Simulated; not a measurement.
# Ag8Se4, r2SCAN: a self-consistent calculation at fixed positions

Program: an electronic-structure code (development build), plane waves with its own PAW datasets. The cell is a known structure type with other elements put in, at an estimated volume. It was generated, and needn't be a real material.

## Input

Lengths are in Å, energies in eV and positions fractional. Keys for the starting density, mixing and convergence are left out.

```yaml
crystal:
  lattice:
    - [4.286183, 0.0, 0.0]
    - [0.0, 7.001778, 0.0]
    - [-1.327156, 0.0, 7.863321]
  atoms:
    - { symbol: Ag, position: [0.758, 0.015, 0.305] }
    - { symbol: Ag, position: [0.742, 0.515, 0.195] }
    - { symbol: Ag, position: [0.242, 0.985, 0.695] }
    - { symbol: Ag, position: [0.258, 0.485, 0.805] }
    - { symbol: Ag, position: [0.285, 0.32, 0.435] }
    - { symbol: Ag, position: [0.215, 0.82, 0.065] }
    - { symbol: Ag, position: [0.715, 0.68, 0.565] }
    - { symbol: Ag, position: [0.785, 0.18, 0.935] }
    - { symbol: Se, position: [0.359, 0.239, 0.134] }
    - { symbol: Se, position: [0.141, 0.739, 0.366] }
    - { symbol: Se, position: [0.641, 0.761, 0.866] }
    - { symbol: Se, position: [0.859, 0.261, 0.634] }
kpoints:
  mp_grid: { grid: [4, 3, 3], shift: [0.5, 0.0, 0.0] }
magnetization:
  spin_polarized: false
scf:
  occupations: { method: fermi_dirac }
  lower_state_search: "off"
hamiltonian:
  pseudopotentials: { kind: paw }
  xc: r2scan
basis:
  ecutwfc: 500
```

## Result

- Free energy: -82745.0975 eV per cell, -6895.4248 eV per atom (its zero depends on the PAW datasets)
- Energy extrapolated to zero smearing: -82745.0971 eV per cell
- Valence electrons: 216
- k-points at the start of the run: 12
- Spin: not polarised

Electrons near each atom are the smooth valence density's integral over a sphere (radii in Å: Ag 1.40, Se 1.40). The spheres may overlap, only waves up to 11 Å⁻¹ are summed, and the values aren't ionic charges.

| Atom | Electrons |
|---|---|
| Ag 1 | 18.05 |
| Ag 2 | 18.05 |
| Ag 3 | 18.05 |
| Ag 4 | 18.05 |
| Ag 5 | 18.07 |
| Ag 6 | 18.07 |
| Ag 7 | 18.07 |
| Ag 8 | 18.07 |
| Se 9 | 15.22 |
| Se 10 | 15.22 |
| Se 11 | 15.22 |
| Se 12 | 15.22 |

Long-wave Fourier components of the smooth valence density, as the integral over the cell of the density times exp(-iG·r), in electrons:

| h k l | d, Å | Re | Im |
|---|---|---|---|
| 0 1 1 | 5.229 | 6.07 | 0.00 |
| 0 1 -1 | 5.229 | 6.07 | 0.00 |
| 1 0 -1 | 4.012 | -14.1 | 0.00 |
| 0 0 2 | 3.932 | -10.8 | 0.00 |
| 1 1 0 | 3.618 | 5.96 | 0.00 |
| 1 -1 0 | 3.618 | 5.96 | 0.00 |
| 0 2 0 | 3.501 | -28.0 | 0.00 |
| 1 0 1 | 3.489 | -6.69 | 0.00 |
| 1 1 -1 | 3.481 | -7.67 | 0.00 |
| 1 -1 -1 | 3.481 | 7.67 | 0.00 |
| 0 1 2 | 3.428 | -7.07 | 0.00 |
| 0 1 -2 | 3.428 | 7.07 | 0.00 |
| 0 2 1 | 3.198 | 2.22 | 0.00 |
| 0 2 -1 | 3.198 | -2.22 | 0.00 |

This state isn't known to be the ground state.
